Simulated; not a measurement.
# F6CdTi, a composed functional: a self-consistent calculation at fixed positions

Program: an electronic-structure code (development build), plane waves with its own PAW datasets. The cell is strained, with displaced atoms. It was generated, and needn't be a real material.

## Input

Lengths are in Å, energies in eV and positions fractional. Keys for the starting density, mixing and convergence are left out.

```yaml
crystal:
  lattice:
    - [5.163627, 0.002173, 0.154688]
    - [-2.579932, 4.823484, -0.089029]
    - [-2.44468, 1.595197, 4.476071]
  atoms:
    - { symbol: F, position: [0.378987, 0.912925, 0.221762] }
    - { symbol: F, position: [0.062983, 0.220652, 0.221879] }
    - { symbol: F, position: [0.791034, 0.616528, 0.193315] }
    - { symbol: F, position: [0.618471, 0.048773, 0.790236] }
    - { symbol: F, position: [0.965852, 0.779825, 0.798778] }
    - { symbol: F, position: [0.19913, 0.375647, 0.791027] }
    - { symbol: Cd, position: [0.989497, 0.984615, 0.99959] }
    - { symbol: Ti, position: [0.489665, 0.491944, 0.489205] }
kpoints:
  mp_grid: { grid: [4, 4, 4], shift: [0.5, 0.0, 0.0] }
magnetization:
  spin_polarized: false
scf:
  occupations: { method: fermi_dirac }
  lower_state_search: "off"
hamiltonian:
  pseudopotentials: { kind: paw }
  xc: { exchange: { slater: 0.83, b88: 0.17 }, correlation: pbe }
basis:
  ecutwfc: 420
```

## Result

- Free energy: -15267.0348 eV per cell, -1908.3794 eV per atom (its zero depends on the PAW datasets)
- Energy extrapolated to zero smearing: -15266.9594 eV per cell
- Valence electrons: 74
- k-points at the start of the run: 32
- Spin: not polarised

Electrons near each atom are the smooth valence density's integral over a sphere (radii in Å: F 0.96, Cd 1.40, Ti 1.40). The spheres may overlap, only waves up to 11 Å⁻¹ are summed, and the values aren't ionic charges.

| Atom | Electrons |
|---|---|
| F 1 | 6.64 |
| F 2 | 6.64 |
| F 3 | 6.73 |
| F 4 | 6.69 |
| F 5 | 6.71 |
| F 6 | 6.66 |
| Cd 7 | 20.64 |
| Ti 8 | 10.06 |

Long-wave Fourier components of the smooth valence density, as the integral over the cell of the density times exp(-iG·r), in electrons:

| h k l | d, Å | Re | Im |
|---|---|---|---|
| 0 1 0 | 4.556 | 12.0 | 2.28 |
| 0 0 1 | 4.551 | 16.9 | -0.65 |
| 1 0 0 | 4.383 | 13.7 | -0.59 |
| 1 -1 -1 | 4.244 | 11.7 | -0.47 |
| 0 1 1 | 3.930 | 25.0 | 4.27 |
| 1 -1 0 | 3.884 | 23.2 | 0.49 |
| 1 0 -1 | 3.701 | 25.4 | 1.23 |
| 1 0 1 | 2.799 | 20.5 | 2.99 |
| 0 1 -1 | 2.793 | 18.5 | 1.58 |
| 1 1 0 | 2.730 | 4.88 | 1.93 |
| 1 -2 -1 | 2.728 | 1.38 | -1.05 |
| 1 -1 -2 | 2.660 | 21.8 | -2.05 |
| 2 -1 -1 | 2.578 | 6.98 | 1.52 |
| 1 -1 1 | 2.400 | 2.89 | -1.88 |

This state isn't known to be the ground state.
